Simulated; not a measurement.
# S2Zn4Tl, PBEsol with spin-orbit coupling: a self-consistent calculation at fixed positions

Program: an electronic-structure code (development build), plane waves with its own PAW datasets. The cell is a crystal's, with a point defect. It was generated, and needn't be a real material.

## Input

Lengths are in Å, energies in eV and positions fractional. Keys for the starting density, mixing and convergence are left out.

```yaml
crystal:
  lattice:
    - [5.701767, 0.008106, -0.01619]
    - [-2.843863, 4.925082, 0.007384]
    - [-0.021149, -0.001072, 7.436438]
  atoms:
    - { symbol: S, position: [0.344341, 0.676386, 0.245338] }
    - { symbol: S, position: [0.676642, 0.343754, 0.747965] }
    - { symbol: Zn, position: [0.988918, 0.022212, 0.986489] }
    - { symbol: Zn, position: [0.01229, 0.005911, 0.499093] }
    - { symbol: Zn, position: [0.715649, 0.361313, 0.239475] }
    - { symbol: Zn, position: [0.337469, 0.687747, 0.760758] }
    - { symbol: Tl, position: [0.41821, 0.481902, 0.46102] }
kpoints:
  mp_grid: { grid: [4, 4, 3], shift: [0.0, 0.0, 0.5] }
magnetization:
  noncollinear: true
  spin_orbit: true
scf:
  occupations: { method: fermi_dirac }
hamiltonian:
  pseudopotentials: { kind: paw_fr }
  xc: pbesol
basis:
  ecutwfc: 420
```

## Result

- Free energy: -26217.8138 eV per cell, -3745.4020 eV per atom (its zero depends on the PAW datasets)
- Energy extrapolated to zero smearing: -26217.7544 eV per cell
- Valence electrons: 73
- k-points at the start of the run: 26
- Spin: spinor wavefunctions, with every site's spin moment under 0.01 μB

Electrons near each atom are the smooth valence density's integral over a sphere (radii in Å: S 1.32, Zn 1.40, Tl 1.40). The spheres may overlap, only waves up to 11 Å⁻¹ are summed, and the values aren't ionic charges.

| Atom | Electrons |
|---|---|
| S 1 | 5.39 |
| S 2 | 4.90 |
| Zn 3 | 10.75 |
| Zn 4 | 10.89 |
| Zn 5 | 10.82 |
| Zn 6 | 10.80 |
| Tl 7 | 11.68 |

Long-wave Fourier components of the smooth valence density, as its integral over the cell times exp(-iG·r), in electrons:

| h k l | d, Å | Re | Im |
|---|---|---|---|
| 0 0 1 | 7.436 | -9.59 | -1.88 |
| 1 0 0 | 4.942 | -0.29 | -3.39 |
| 1 -1 0 | 4.930 | 12.7 | 5.71 |
| 0 1 0 | 4.929 | -4.49 | -1.11 |
| 1 0 -1 | 4.125 | -2.67 | 5.53 |
| 1 -1 -1 | 4.118 | -0.96 | 0.22 |
| 0 1 -1 | 4.109 | 17.5 | -4.70 |
| 0 1 1 | 4.108 | -1.80 | 5.30 |
| 1 0 1 | 4.106 | 16.8 | 5.81 |
| 1 -1 1 | 4.100 | -16.9 | -1.90 |
| 0 0 2 | 3.718 | 0.39 | 5.31 |
| 1 0 -2 | 2.978 | 16.6 | -2.68 |
| 1 -1 -2 | 2.975 | 37.4 | -1.01 |
| 0 1 -2 | 2.969 | 22.8 | -2.50 |

This state isn't known to be the ground state.
